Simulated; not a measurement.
# Hg4Ce2, PBE: a self-consistent calculation at fixed positions

Program: an electronic-structure code (development build), plane waves with its own PAW datasets. The cell is a known structure type with other elements put in, at an estimated volume. It was generated, and needn't be a real material.

## Input

Lengths are in Å, energies in eV and positions fractional. Keys for the starting density, mixing and convergence are left out.

```yaml
crystal:
  lattice:
    - [-2.481595, 3.949265, 4.223753]
    - [4.96319, 0.0, 0.0]
    - [2.481595, 3.949265, -4.223753]
  atoms:
    - { symbol: Hg, position: [0.2158, 0.1648, 0.8862] }
    - { symbol: Hg, position: [0.6138, 0.1648, 0.2842] }
    - { symbol: Hg, position: [0.7842, 0.8352, 0.1138] }
    - { symbol: Hg, position: [0.3862, 0.8352, 0.7158] }
    - { symbol: Ce, position: [0.7877, 0.5377, 0.7123] }
    - { symbol: Ce, position: [0.2123, 0.4623, 0.2877] }
kpoints:
  mp_grid: { grid: [3, 4, 3], shift: [0.0, 0.0, 0.0] }
magnetization:
  spin_polarized: false
scf:
  occupations: { method: fermi_dirac }
  lower_state_search: "off"
hamiltonian:
  pseudopotentials: { kind: paw }
  xc: pbe
basis:
  ecutwfc: 420
```

## Result

- Free energy: -68406.9747 eV per cell, -11401.1625 eV per atom (its zero depends on the PAW datasets)
- Energy extrapolated to zero smearing: -68406.6543 eV per cell
- Valence electrons: 104
- k-points at the start of the run: 14
- Spin: not polarised

Electrons near each atom are the smooth valence density's integral over a sphere (radii in Å: Hg 1.40, Ce 1.40). The spheres may overlap, only waves up to 11 Å⁻¹ are summed, and the values aren't ionic charges.

| Atom | Electrons |
|---|---|
| Hg 1 | 18.64 |
| Hg 2 | 18.64 |
| Hg 3 | 18.64 |
| Hg 4 | 18.64 |
| Ce 5 | 9.22 |
| Ce 6 | 9.22 |

Long-wave Fourier components of the smooth valence density, as its integral over the cell times exp(-iG·r), in electrons:

| h k l | d, Å | Re | Im |
|---|---|---|---|
| 0 0 1 | 5.769 | 14.7 | 0.00 |
| 1 0 0 | 5.769 | -14.7 | 0.00 |
| 0 1 0 | 4.279 | 18.1 | 0.00 |
| 1 -1 -1 | 4.279 | 18.1 | 0.00 |
| 1 0 -1 | 4.224 | -17.3 | 0.00 |
| 1 0 1 | 3.949 | 35.2 | 0.00 |
| 0 1 -1 | 2.979 | 17.8 | 0.00 |
| 1 1 0 | 2.979 | -17.8 | 0.00 |
| 1 -1 -2 | 2.979 | 17.8 | 0.00 |
| 2 -1 -1 | 2.979 | -17.8 | 0.00 |
| 0 1 2 | 2.902 | 28.2 | 0.00 |
| 1 1 1 | 2.902 | 28.2 | 0.00 |
| 1 -1 1 | 2.902 | 28.2 | 0.00 |
| 2 -1 0 | 2.902 | 28.2 | 0.00 |

This state isn't known to be the ground state.
